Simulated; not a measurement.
# Ru2AlNbC, PBE: a self-consistent calculation at fixed positions

Program: an electronic-structure code (development build), plane waves with its own PAW datasets. The cell is a crystal's, with a point defect. It was generated, and needn't be a real material.

## Input

Lengths are in Å, energies in eV and positions fractional. Keys for the starting density, mixing and convergence are left out.

```yaml
crystal:
  lattice:
    - [0.02966, 3.150949, 3.022211]
    - [3.269816, -0.087127, 3.138998]
    - [3.290751, 3.288672, -0.108062]
  atoms:
    - { symbol: Ru, position: [0.266448, 0.253446, 0.238601] }
    - { symbol: Ru, position: [0.75162, 0.738348, 0.772667] }
    - { symbol: Al, position: [0.990434, 0.010023, 0.993227] }
    - { symbol: Nb, position: [0.513527, 0.52117, 0.474037] }
    - { symbol: C, position: [0.271726, 0.921952, 0.647407] }
kpoints:
  mp_grid: { grid: [5, 5, 5], shift: [0.0, 0.5, 0.0] }
magnetization:
  spin_polarized: false
scf:
  occupations: { method: fermi_dirac }
  lower_state_search: "off"
hamiltonian:
  pseudopotentials: { kind: paw }
  xc: pbe
basis:
  ecutwfc: 420
```

## Result

- Free energy: -17094.8927 eV per cell, -3418.9785 eV per atom (its zero depends on the PAW datasets)
- Energy extrapolated to zero smearing: -17094.8426 eV per cell
- Valence electrons: 52
- k-points at the start of the run: 63
- Spin: not polarised

Electrons near each atom are the smooth valence density's integral over a sphere (radii in Å: Ru 1.40, Al 1.40, Nb 1.40, C 1.06). The spheres may overlap, only waves up to 11 Å⁻¹ are summed, and the values aren't ionic charges.

| Atom | Electrons |
|---|---|
| Ru 1 | 15.67 |
| Ru 2 | 15.27 |
| Al 3 | 3.30 |
| Nb 4 | 11.68 |
| C 5 | 4.63 |

Long-wave Fourier components of the smooth valence density, as its integral over the cell times exp(-iG·r), in electrons:

| h k l | d, Å | Re | Im |
|---|---|---|---|
| 0 0 1 | 3.820 | -6.52 | 0.93 |
| 0 1 0 | 3.789 | -5.81 | 2.40 |
| 1 1 1 | 3.649 | -5.91 | 2.91 |
| 1 0 0 | 3.606 | -8.54 | -2.01 |
| 0 1 1 | 3.265 | -14.9 | 1.53 |
| 1 0 1 | 3.257 | -10.2 | 3.94 |
| 1 1 0 | 3.129 | -11.5 | -3.44 |
| 0 1 -1 | 2.340 | 19.0 | -2.39 |
| 1 1 2 | 2.324 | 17.3 | -1.02 |
| 1 -1 0 | 2.288 | 17.7 | -2.40 |
| 1 2 1 | 2.263 | 18.6 | 0.31 |
| 1 0 -1 | 2.255 | 16.9 | -0.27 |
| 2 1 1 | 2.181 | 18.7 | -3.33 |
| 1 0 2 | 2.005 | -6.81 | 0.01 |

This state isn't known to be the ground state.
